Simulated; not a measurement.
# Sr2Cl4Br, PBE: a self-consistent calculation at fixed positions

Program: an electronic-structure code (development build), plane waves with its own PAW datasets. The cell is a crystal's, with a point defect. It was generated, and needn't be a real material.

## Input

Lengths are in Å, energies in eV and positions fractional. Keys for the starting density, mixing and convergence are left out.

```yaml
crystal:
  lattice:
    - [-3.550811, 0.014179, 3.637424]
    - [3.581299, -0.03486, 3.667913]
    - [-0.049039, 7.263859, -0.020681]
  atoms:
    - { symbol: Sr, position: [0.011104, 0.963032, 0.007518] }
    - { symbol: Sr, position: [0.538479, 0.512234, 0.499665] }
    - { symbol: Cl, position: [0.013362, 0.502787, 0.227248] }
    - { symbol: Cl, position: [0.485468, 0.002412, 0.781122] }
    - { symbol: Cl, position: [0.00059, 0.477041, 0.750957] }
    - { symbol: Cl, position: [0.505816, 0.013368, 0.270217] }
    - { symbol: Br, position: [0.506721, 0.555539, 0.037799] }
kpoints:
  mp_grid: { grid: [4, 4, 3], shift: [0.5, 0.0, 0.0] }
magnetization:
  spin_polarized: false
scf:
  occupations: { method: fermi_dirac }
  lower_state_search: "off"
hamiltonian:
  pseudopotentials: { kind: paw }
  xc: pbe
basis:
  ecutwfc: 420
```

## Result

- Free energy: -14202.2842 eV per cell, -2028.8977 eV per atom (its zero depends on the PAW datasets)
- Energy extrapolated to zero smearing: -14202.1853 eV per cell
- Valence electrons: 55
- k-points at the start of the run: 24
- Spin: not polarised

Electrons near each atom are the smooth valence density's integral over a sphere (radii in Å: Sr 1.40, Cl 1.28, Br 1.40). The spheres may overlap, only waves up to 11 Å⁻¹ are summed, and the values aren't ionic charges.

| Atom | Electrons |
|---|---|
| Sr 1 | 7.96 |
| Sr 2 | 7.92 |
| Cl 3 | 6.22 |
| Cl 4 | 6.22 |
| Cl 5 | 6.22 |
| Cl 6 | 6.23 |
| Br 7 | 6.01 |

Long-wave Fourier components of the smooth valence density, as its integral over the cell times exp(-iG·r), in electrons:

| h k l | d, Å | Re | Im |
|---|---|---|---|
| 0 0 1 | 7.263 | 7.26 | -1.79 |
| 0 1 0 | 5.125 | -4.98 | 2.70 |
| 1 0 0 | 5.082 | -5.00 | 0.62 |
| 0 1 -1 | 4.215 | 7.00 | 1.88 |
| 1 0 1 | 4.175 | 8.66 | -0.97 |
| 0 1 1 | 4.160 | 8.73 | 3.15 |
| 1 0 -1 | 4.152 | 8.09 | -2.86 |
| 1 1 0 | 3.652 | -3.37 | -2.30 |
| 0 0 2 | 3.632 | -2.59 | -0.61 |
| 1 -1 0 | 3.566 | -3.19 | -1.23 |
| 1 1 -1 | 3.271 | 0.86 | 2.15 |
| 1 1 1 | 3.256 | 3.81 | 0.18 |
| 1 -1 1 | 3.218 | 2.06 | -0.70 |
| 1 -1 -1 | 3.184 | 1.92 | 1.16 |

This state isn't known to be the ground state.
